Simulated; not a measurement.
# Ba4Ge2Ga2N2, PBE: a self-consistent calculation at fixed positions

Program: an electronic-structure code (development build), plane waves with its own PAW datasets. The cell is strained, with displaced atoms. It was generated, and needn't be a real material.

## Input

Lengths are in Å, energies in eV and positions fractional. Keys for the starting density, mixing and convergence are left out.

```yaml
crystal:
  lattice:
    - [7.384913, 0.006025, -0.008759]
    - [0.003499, 4.290235, -0.130191]
    - [-3.079478, -0.275053, 9.014687]
  atoms:
    - { symbol: Ba, position: [0.783693, 0.206791, 0.025091] }
    - { symbol: Ba, position: [0.230673, 0.748262, 0.940268] }
    - { symbol: Ba, position: [0.771736, 0.315747, 0.642057] }
    - { symbol: Ba, position: [0.211423, 0.677622, 0.384689] }
    - { symbol: Ge, position: [0.337776, 0.278592, 0.714997] }
    - { symbol: Ge, position: [0.656023, 0.789159, 0.329157] }
    - { symbol: Ga, position: [0.453509, 0.285825, 0.246871] }
    - { symbol: Ga, position: [0.5901, 0.727304, 0.753985] }
    - { symbol: "N", position: [0.164053, 0.283119, 0.157664] }
    - { symbol: "N", position: [0.795678, 0.815652, 0.825527] }
kpoints:
  mp_grid: { grid: [3, 4, 2], shift: [0.0, 0.5, 0.0] }
magnetization:
  spin_polarized: false
scf:
  occupations: { method: fermi_dirac }
  lower_state_search: "off"
hamiltonian:
  pseudopotentials: { kind: paw }
  xc: pbe
basis:
  ecutwfc: 420
```

## Result

- Free energy: -40723.5432 eV per cell, -4072.3543 eV per atom (its zero depends on the PAW datasets)
- Energy extrapolated to zero smearing: -40723.5165 eV per cell
- Valence electrons: 104
- k-points at the start of the run: 12
- Spin: not polarised

Electrons near each atom are the smooth valence density's integral over a sphere (radii in Å: Ba 1.40, Ge 1.40, Ga 1.40, N 1.02). The spheres may overlap, only waves up to 11 Å⁻¹ are summed, and the values aren't ionic charges.

| Atom | Electrons |
|---|---|
| Ba 1 | 7.45 |
| Ba 2 | 7.38 |
| Ba 3 | 7.48 |
| Ba 4 | 7.39 |
| Ge 5 | 12.84 |
| Ge 6 | 12.84 |
| Ga 7 | 12.17 |
| Ga 8 | 13.63 |
| N 9 | 4.63 |
| N 10 | 5.25 |

Long-wave Fourier components of the smooth valence density, as its integral over the cell times exp(-iG·r), in electrons:

| h k l | d, Å | Re | Im |
|---|---|---|---|
| 0 0 1 | 8.999 | 0.82 | 4.33 |
| 1 0 0 | 6.985 | -26.3 | 3.13 |
| 1 0 -1 | 6.665 | 10.9 | -1.50 |
| 1 0 1 | 4.812 | 3.36 | -1.85 |
| 1 0 -2 | 4.507 | 31.3 | 2.63 |
| 0 0 2 | 4.499 | -33.5 | 6.71 |
| 0 1 0 | 4.284 | -5.55 | -0.26 |
| 0 1 -1 | 3.962 | 6.38 | -2.25 |
| 0 1 1 | 3.780 | 0.60 | -5.41 |
| 2 0 -1 | 3.684 | 8.62 | 11.7 |
| 1 -1 0 | 3.682 | 17.8 | 7.63 |
| 1 1 -1 | 3.650 | -2.25 | 1.01 |
| 1 1 0 | 3.623 | -13.0 | 7.22 |
| 1 -1 -1 | 3.559 | -2.62 | -4.18 |

This state isn't known to be the ground state.
